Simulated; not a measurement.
# Bi2Eu4, BLYP: a self-consistent calculation at fixed positions

Program: an electronic-structure code (development build), plane waves with its own PAW datasets. The cell is a known structure type with other elements put in, then strained and with its atoms displaced. It was generated, and needn't be a real material.

## Input

Lengths are in Å, energies in eV and positions fractional. Keys for the starting density, mixing and convergence are left out.

```yaml
crystal:
  lattice:
    - [5.061752, 0.24243, -0.116707]
    - [-2.320926, 4.527678, 0.150242]
    - [-0.194766, 0.177072, 8.084277]
  atoms:
    - { symbol: Bi, position: [0.367058, 0.66552, 0.228433] }
    - { symbol: Bi, position: [0.622272, 0.317654, 0.752524] }
    - { symbol: Eu, position: [0.327857, 0.642338, 0.761628] }
    - { symbol: Eu, position: [0.699418, 0.324817, 0.236092] }
    - { symbol: Eu, position: [0.023771, 0.996719, 0.989235] }
    - { symbol: Eu, position: [0.017934, 0.998771, 0.466436] }
kpoints:
  mp_grid: { grid: [4, 4, 3], shift: [0.5, 0.5, 0.0] }
magnetization:
  spin_polarized: false
scf:
  occupations: { method: fermi_dirac }
  lower_state_search: "off"
hamiltonian:
  pseudopotentials: { kind: paw }
  xc: blyp
basis:
  ecutwfc: 420
```

## Result

- Free energy: -59976.5191 eV per cell, -9996.0865 eV per atom (its zero depends on the PAW datasets)
- Energy extrapolated to zero smearing: -59975.6840 eV per cell
- Valence electrons: 98
- k-points at the start of the run: 24
- Spin: not polarised

Electrons near each atom are the smooth valence density's integral over a sphere (radii in Å: Bi 1.40, Eu 1.40). The spheres may overlap, only waves up to 11 Å⁻¹ are summed, and the values aren't ionic charges.

| Atom | Electrons |
|---|---|
| Bi 1 | 13.10 |
| Bi 2 | 13.12 |
| Eu 3 | 14.98 |
| Eu 4 | 14.95 |
| Eu 5 | 14.82 |
| Eu 6 | 14.79 |

Long-wave Fourier components of the smooth valence density, as its integral over the cell times exp(-iG·r), in electrons:

| h k l | d, Å | Re | Im |
|---|---|---|---|
| 0 0 1 | 8.072 | 4.85 | -2.05 |
| 0 1 0 | 4.630 | 1.54 | -1.66 |
| 1 0 0 | 4.614 | -0.15 | -3.03 |
| 1 -1 0 | 4.262 | 4.08 | -0.83 |
| 0 1 1 | 4.096 | -3.28 | -1.93 |
| 1 0 -1 | 4.047 | -8.59 | 3.01 |
| 0 0 2 | 4.036 | -21.4 | 3.75 |
| 1 0 1 | 3.966 | 5.33 | -5.32 |
| 0 1 -1 | 3.940 | 0.18 | 3.81 |
| 1 -1 -1 | 3.871 | -1.15 | -1.01 |
| 1 -1 1 | 3.674 | -1.58 | 2.10 |
| 0 1 2 | 3.112 | 36.4 | 8.33 |
| 1 0 -2 | 3.074 | 35.6 | -9.40 |
| 1 -1 -2 | 3.027 | 33.4 | -11.0 |

This state isn't known to be the ground state.
